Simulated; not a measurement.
# Hf2Ge4, r2SCAN: a self-consistent calculation at fixed positions

Program: an electronic-structure code (development build), plane waves with its own PAW datasets. The cell is a known structure type with other elements put in, at an estimated volume, with no exact symmetry. It was generated, and needn't be a real material.

## Input

Lengths are in Å, energies in eV and positions fractional. Keys for the starting density, mixing and convergence are left out.

```yaml
crystal:
  lattice:
    - [3.84195965, 0.04041555, 0.03116736]
    - [1.8415138, -7.47783759, -0.20301608]
    - [-0.03087728, -0.11013856, -3.79178383]
  atoms:
    - { symbol: Hf, position: [0.093149, 0.794528, 0.7457] }
    - { symbol: Hf, position: [0.919465, 0.216327, 0.247635] }
    - { symbol: Ge, position: [0.753529, 0.494377, 0.76216] }
    - { symbol: Ge, position: [0.241709, 0.507437, 0.223427] }
    - { symbol: Ge, position: [0.459968, 0.124503, 0.801969] }
    - { symbol: Ge, position: [0.569083, 0.863679, 0.252182] }
kpoints:
  mp_grid: { grid: [5, 3, 5], shift: [0.0, 0.0, 0.5] }
magnetization:
  spin_polarized: false
scf:
  occupations: { method: fermi_dirac }
  lower_state_search: "off"
hamiltonian:
  pseudopotentials: { kind: paw }
  xc: r2scan
basis:
  ecutwfc: 500
```

## Result

- Free energy: -48680.1558 eV per cell, -8113.3593 eV per atom (its zero depends on the PAW datasets)
- Energy extrapolated to zero smearing: -48680.1293 eV per cell
- Valence electrons: 108
- k-points at the start of the run: 38
- Spin: not polarised

Electrons near each atom are the smooth valence density's integral over a sphere (radii in Å: Hf 1.40, Ge 1.40). The spheres may overlap, only waves up to 11 Å⁻¹ are summed, and the values aren't ionic charges.

| Atom | Electrons |
|---|---|
| Hf 1 | 24.03 |
| Hf 2 | 24.02 |
| Ge 3 | 13.12 |
| Ge 4 | 13.14 |
| Ge 5 | 13.18 |
| Ge 6 | 13.19 |

Long-wave Fourier components of the smooth valence density, as the integral over the cell of the density times exp(-iG·r), in electrons:

| h k l | d, Å | Re | Im |
|---|---|---|---|
| 0 1 0 | 7.487 | 3.42 | 0.40 |
| 0 0 1 | 3.787 | 5.78 | -0.46 |
| 0 2 0 | 3.744 | -14.6 | 2.02 |
| 1 0 0 | 3.739 | 14.2 | 0.53 |
| 1 1 0 | 3.702 | 8.73 | -1.00 |
| 0 1 1 | 3.461 | -21.3 | -1.90 |
| 0 1 -1 | 3.303 | 20.0 | -4.42 |
| 1 -1 0 | 3.075 | -19.7 | 1.02 |
| 1 2 0 | 3.014 | -23.8 | 2.03 |
| 0 2 1 | 2.743 | 3.45 | -1.03 |
| 1 0 -1 | 2.700 | -7.37 | -0.20 |
| 1 1 -1 | 2.648 | 9.89 | -0.81 |
| 1 1 1 | 2.647 | -14.9 | 4.51 |
| 1 0 1 | 2.622 | 1.75 | -2.22 |

This state isn't known to be the ground state.
